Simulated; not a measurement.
# Co2Ru2Se8Cd2, r2SCAN: a self-consistent calculation at fixed positions

Program: an electronic-structure code (development build), plane waves with its own PAW datasets. The cell is a known structure type with other elements put in, at an estimated volume. It was generated, and needn't be a real material.

## Input

Lengths are in Å, energies in eV and positions fractional. Keys for the starting density, mixing and convergence are left out.

```yaml
crystal:
  lattice:
    - [-10.14788, 0.0, 0.0]
    - [0.0, -5.014955, 3.149358]
    - [0.0, 5.014955, 3.149358]
  atoms:
    - { symbol: Co, position: [0.5, 0.64195, 0.64195] }
    - { symbol: Co, position: [0.0, 0.64195, 0.64195] }
    - { symbol: Ru, position: [0.25, 0.93498, 0.37542] }
    - { symbol: Ru, position: [0.75, 0.37542, 0.93498] }
    - { symbol: Se, position: [0.25, 0.33542, 0.46238] }
    - { symbol: Se, position: [0.75, 0.46238, 0.33542] }
    - { symbol: Se, position: [0.42509, 0.71081, 0.17155] }
    - { symbol: Se, position: [0.57491, 0.17155, 0.71081] }
    - { symbol: Se, position: [0.07491, 0.71081, 0.17155] }
    - { symbol: Se, position: [0.92509, 0.17155, 0.71081] }
    - { symbol: Se, position: [0.75, 0.75185, 0.92877] }
    - { symbol: Se, position: [0.25, 0.92877, 0.75185] }
    - { symbol: Cd, position: [0.25, 0.3709, 0.03446] }
    - { symbol: Cd, position: [0.75, 0.03446, 0.3709] }
kpoints:
  mp_grid: { grid: [2, 4, 4], shift: [0.5, 0.0, 0.0] }
magnetization:
  spin_polarized: false
scf:
  occupations: { method: fermi_dirac }
  lower_state_search: "off"
hamiltonian:
  pseudopotentials: { kind: paw }
  xc: r2scan
basis:
  ecutwfc: 500
```

## Result

- Free energy: -82399.9537 eV per cell, -5885.7110 eV per atom (its zero depends on the PAW datasets)
- Energy extrapolated to zero smearing: -82399.6825 eV per cell
- Valence electrons: 234
- k-points at the start of the run: 7
- Spin: not polarised

Electrons near each atom are the smooth valence density's integral over a sphere (radii in Å: Co 1.39, Ru 1.40, Se 1.40, Cd 1.40). The spheres may overlap, only waves up to 11 Å⁻¹ are summed, and the values aren't ionic charges.

| Atom | Electrons |
|---|---|
| Co 1 | 15.84 |
| Co 2 | 15.84 |
| Ru 3 | 15.80 |
| Ru 4 | 15.80 |
| Se 5 | 15.25 |
| Se 6 | 15.25 |
| Se 7 | 15.20 |
| Se 8 | 15.20 |
| Se 9 | 15.20 |
| Se 10 | 15.20 |
| Se 11 | 15.25 |
| Se 12 | 15.25 |
| Cd 13 | 18.94 |
| Cd 14 | 18.94 |

Long-wave Fourier components of the smooth valence density, as its integral over the cell times exp(-iG·r), in electrons:

| h k l | d, Å | Re | Im |
|---|---|---|---|
| 0 0 1 | 5.334 | -12.9 | 10.5 |
| 0 1 0 | 5.334 | -12.9 | 10.5 |
| 2 0 0 | 5.074 | -52.8 | 0.00 |
| 0 1 -1 | 5.015 | -33.8 | 0.00 |
| 1 0 1 | 4.722 | -12.1 | 2.44 |
| 1 0 -1 | 4.722 | 12.1 | 2.44 |
| 1 1 0 | 4.722 | 12.1 | -2.44 |
| 1 -1 0 | 4.722 | -12.1 | -2.44 |
| 1 1 -1 | 4.496 | -17.8 | 0.00 |
| 1 -1 1 | 4.496 | 17.8 | 0.00 |
| 2 0 1 | 3.676 | -13.6 | 36.1 |
| 2 0 -1 | 3.676 | -13.6 | -36.1 |
| 2 1 0 | 3.676 | -13.6 | 36.1 |
| 2 -1 0 | 3.676 | -13.6 | -36.1 |

This state isn't known to be the ground state.
